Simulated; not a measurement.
# Hg2F4, r2SCAN: a self-consistent calculation at fixed positions

Program: an electronic-structure code (development build), plane waves with its own PAW datasets. The cell is disordered. It was generated, and needn't be a real material.

## Input

Lengths are in Å, energies in eV and positions fractional. Keys for the starting density, mixing and convergence are left out.

```yaml
crystal:
  lattice:
    - [4.280743, -0.867051, -0.49769]
    - [-0.014564, 4.622266, 0.256332]
    - [-0.256942, 0.437855, 4.460384]
  atoms:
    - { symbol: Hg, position: [0.328427, 0.563315, 0.354541] }
    - { symbol: Hg, position: [0.766293, 0.112163, 0.449112] }
    - { symbol: F, position: [0.674962, 0.45911, 0.869579] }
    - { symbol: F, position: [0.19526, 0.784115, 0.789587] }
    - { symbol: F, position: [0.886214, 0.820656, 0.061104] }
    - { symbol: F, position: [0.059539, 0.252938, 0.946825] }
kpoints:
  mp_grid: { grid: [4, 4, 4], shift: [0.0, 0.0, 0.0] }
magnetization:
  spin_polarized: false
scf:
  occupations: { method: fermi_dirac }
  lower_state_search: "off"
hamiltonian:
  pseudopotentials: { kind: paw }
  xc: r2scan
basis:
  ecutwfc: 500
```

## Result

- Free energy: -30885.8069 eV per cell, -5147.6345 eV per atom (its zero depends on the PAW datasets)
- Energy extrapolated to zero smearing: -30885.7481 eV per cell
- Valence electrons: 68
- k-points at the start of the run: 36
- Spin: not polarised

Electrons near each atom are the smooth valence density's integral over a sphere (radii in Å: Hg 1.40, F 0.96). The spheres may overlap, only waves up to 11 Å⁻¹ are summed, and the values aren't ionic charges.

| Atom | Electrons |
|---|---|
| Hg 1 | 18.25 |
| Hg 2 | 18.26 |
| F 3 | 6.55 |
| F 4 | 6.58 |
| F 5 | 6.54 |
| F 6 | 6.58 |

Long-wave Fourier components of the smooth valence density, as its integral over the cell times exp(-iG·r), in electrons:

| h k l | d, Å | Re | Im |
|---|---|---|---|
| 0 1 0 | 4.498 | -4.70 | -0.18 |
| 0 0 1 | 4.378 | -6.76 | -6.78 |
| 1 0 0 | 4.245 | 3.93 | 3.17 |
| 1 -1 0 | 3.415 | -2.85 | 19.2 |
| 0 1 1 | 3.342 | -2.64 | 7.55 |
| 1 0 -1 | 3.328 | 11.7 | -6.54 |
| 1 -1 -1 | 3.036 | -5.28 | -15.3 |
| 0 1 -1 | 2.967 | -3.88 | 1.95 |
| 1 1 0 | 2.839 | 23.1 | 12.6 |
| 1 0 1 | 2.828 | 8.19 | 2.62 |
| 1 -1 1 | 2.445 | 24.7 | -18.8 |
| 1 1 -1 | 2.419 | -23.8 | -10.9 |
| 1 1 1 | 2.347 | 1.04 | -14.0 |
| 0 2 0 | 2.249 | 0.53 | -8.12 |

This state isn't known to be the ground state.
